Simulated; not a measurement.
# Hf2Si2Te2Rh3BC, PBE: a self-consistent calculation at fixed positions

Program: an electronic-structure code (development build), plane waves with its own PAW datasets. The cell is a stack of two films. It was generated, and needn't be a real material.

## Input

Lengths are in Å, energies in eV and positions fractional. Keys for the starting density, mixing and convergence are left out.

```yaml
crystal:
  lattice:
    - [3.683392, 0.014596, -0.059439]
    - [0.014596, 3.811198, 0.000965]
    - [-0.220562, 0.003582, 13.554501]
  atoms:
    - { symbol: Hf, position: [0.169415, 0.15362, 0.494068] }
    - { symbol: Hf, position: [0.655391, 0.643119, 0.201613] }
    - { symbol: Si, position: [0.644437, 0.16675, 0.34913] }
    - { symbol: Si, position: [0.202543, 0.67894, 0.338344] }
    - { symbol: Te, position: [0.148184, 0.171929, 0.10033] }
    - { symbol: Te, position: [0.716396, 0.624374, 0.601013] }
    - { symbol: Rh, position: [0.969104, 0.816716, 0.787019] }
    - { symbol: Rh, position: [0.472624, 0.779661, 0.918913] }
    - { symbol: Rh, position: [0.483972, 0.260162, 0.789356] }
    - { symbol: B, position: [0.494547, 0.770081, 0.791716] }
    - { symbol: C, position: [0.962499, 0.287063, 0.913667] }
kpoints:
  mp_grid: { grid: [5, 5, 2], shift: [0.5, 0.0, 0.5] }
magnetization:
  spin_polarized: false
scf:
  occupations: { method: fermi_dirac }
  lower_state_search: "off"
hamiltonian:
  pseudopotentials: { kind: paw }
  xc: pbe
basis:
  ecutwfc: 420
```

## Result

- Free energy: -66284.5263 eV per cell, -6025.8660 eV per atom (its zero depends on the PAW datasets)
- Energy extrapolated to zero smearing: -66284.4243 eV per cell
- Valence electrons: 150
- k-points at the start of the run: 25
- Spin: not polarised

Electrons near each atom are the smooth valence density's integral over a sphere (radii in Å: Hf 1.40, Si 1.40, Te 1.40, Rh 1.40, B 1.15, C 1.06). The spheres may overlap, only waves up to 11 Å⁻¹ are summed, and the values aren't ionic charges.

| Atom | Electrons |
|---|---|
| Hf 1 | 23.97 |
| Hf 2 | 24.09 |
| Si 3 | 3.57 |
| Si 4 | 3.59 |
| Te 5 | 14.19 |
| Te 6 | 14.20 |
| Rh 7 | 17.14 |
| Rh 8 | 16.65 |
| Rh 9 | 16.96 |
| B 10 | 5.10 |
| C 11 | 3.22 |

Long-wave Fourier components of the smooth valence density, as its integral over the cell times exp(-iG·r), in electrons:

| h k l | d, Å | Re | Im |
|---|---|---|---|
| 0 0 1 | 13.549 | 4.52 | 13.7 |
| 0 0 2 | 6.775 | -9.59 | -1.09 |
| 0 0 3 | 4.516 | -52.5 | 4.38 |
| 0 1 0 | 3.811 | 2.64 | 7.74 |
| 1 0 0 | 3.682 | -9.29 | 0.35 |
| 0 1 1 | 3.669 | -3.45 | 23.6 |
| 0 1 -1 | 3.668 | -0.37 | 6.33 |
| 1 0 -1 | 3.583 | -16.7 | 6.24 |
| 1 0 1 | 3.524 | -11.4 | 4.03 |
| 0 0 4 | 3.387 | 13.6 | -1.61 |
| 0 1 2 | 3.323 | 16.4 | -10.8 |
| 0 1 -2 | 3.321 | 16.4 | -36.8 |
| 1 0 -2 | 3.280 | 2.80 | -23.0 |
| 1 0 2 | 3.192 | 27.2 | -35.2 |

This state isn't known to be the ground state.
